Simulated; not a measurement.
# CoBa3O8C, a composed functional: a self-consistent calculation at fixed positions

Program: an electronic-structure code (development build), plane waves with its own PAW datasets. The cell is a known structure type with other elements put in, at an estimated volume. It was generated, and needn't be a real material.

## Input

Lengths are in Å, energies in eV and positions fractional. Keys for the starting density, mixing and convergence are left out.

```yaml
crystal:
  lattice:
    - [4.53213087, 4.68169035, 0.0]
    - [4.53213087, -4.68169035, 0.0]
    - [3.06321684, 0.0, -4.73682162]
  atoms:
    - { symbol: Co, position: [0.41528, 0.41528, 0.79619] }
    - { symbol: Ba, position: [0.0055, 0.0055, 0.7153] }
    - { symbol: Ba, position: [0.77035, 0.33365, 0.15714] }
    - { symbol: Ba, position: [0.33365, 0.77035, 0.15714] }
    - { symbol: O, position: [0.3083, 0.3083, 0.1407] }
    - { symbol: O, position: [0.6639, 0.6639, 0.7278] }
    - { symbol: O, position: [0.6616, 0.6616, 0.3377] }
    - { symbol: O, position: [0.9232, 0.9232, 0.304] }
    - { symbol: O, position: [0.4437, 0.1649, 0.7023] }
    - { symbol: O, position: [0.1649, 0.4437, 0.7023] }
    - { symbol: O, position: [0.6468, 0.232, 0.7336] }
    - { symbol: O, position: [0.232, 0.6468, 0.7336] }
    - { symbol: C, position: [0.7554, 0.7554, 0.446] }
kpoints:
  mp_grid: { grid: [3, 3, 4], shift: [0.0, 0.0, 0.5] }
magnetization:
  spin_polarized: false
scf:
  occupations: { method: methfessel_paxton, width: 0.0361 }
  lower_state_search: "off"
hamiltonian:
  pseudopotentials: { kind: paw }
  xc:
    exchange: { pbe: { weight: 1.0, kappa: 0.965, mu: 0.1819 } }
    correlation: pbesol
basis:
  ecutwfc: 420
```

## Result

- Free energy: -27670.8850 eV per cell, -2128.5296 eV per atom (its zero depends on the PAW datasets)
- Energy extrapolated to zero smearing: -27670.8844 eV per cell
- Valence electrons: 99
- k-points at the start of the run: 12
- Spin: not polarised

Electrons near each atom are the smooth valence density's integral over a sphere (radii in Å: Co 1.39, Ba 1.40, O 0.95, C 1.06). The spheres may overlap, only waves up to 11 Å⁻¹ are summed, and the values aren't ionic charges.

| Atom | Electrons |
|---|---|
| Co 1 | 18.38 |
| Ba 2 | 7.36 |
| Ba 3 | 7.38 |
| Ba 4 | 7.38 |
| O 5 | 5.71 |
| O 6 | 5.90 |
| O 7 | 5.95 |
| O 8 | 5.97 |
| O 9 | 5.71 |
| O 10 | 5.71 |
| O 11 | 5.68 |
| O 12 | 5.68 |
| C 13 | 5.84 |

Long-wave Fourier components of the smooth valence density, as its integral over the cell times exp(-iG·r), in electrons:

| h k l | d, Å | Re | Im |
|---|---|---|---|
| 0 1 0 | 5.906 | -16.8 | -5.05 |
| 1 0 0 | 5.906 | -16.8 | -5.05 |
| 1 0 1 | 4.816 | 7.49 | -21.9 |
| 0 1 1 | 4.816 | 7.49 | -21.9 |
| 0 0 1 | 4.737 | 0.78 | 21.2 |
| 1 -1 0 | 4.682 | 23.0 | 0.00 |
| 1 1 1 | 4.329 | -15.4 | 6.15 |
| 1 1 0 | 3.806 | 10.8 | 17.6 |
| 1 -1 1 | 3.330 | -3.72 | 4.84 |
| 1 -1 -1 | 3.330 | -3.72 | -4.84 |
| 2 0 1 | 3.178 | 4.37 | 20.1 |
| 0 2 1 | 3.178 | 4.37 | 20.1 |
| 0 1 -1 | 3.111 | -16.1 | 4.75 |
| 1 0 -1 | 3.111 | -16.1 | 4.75 |

This state isn't known to be the ground state.
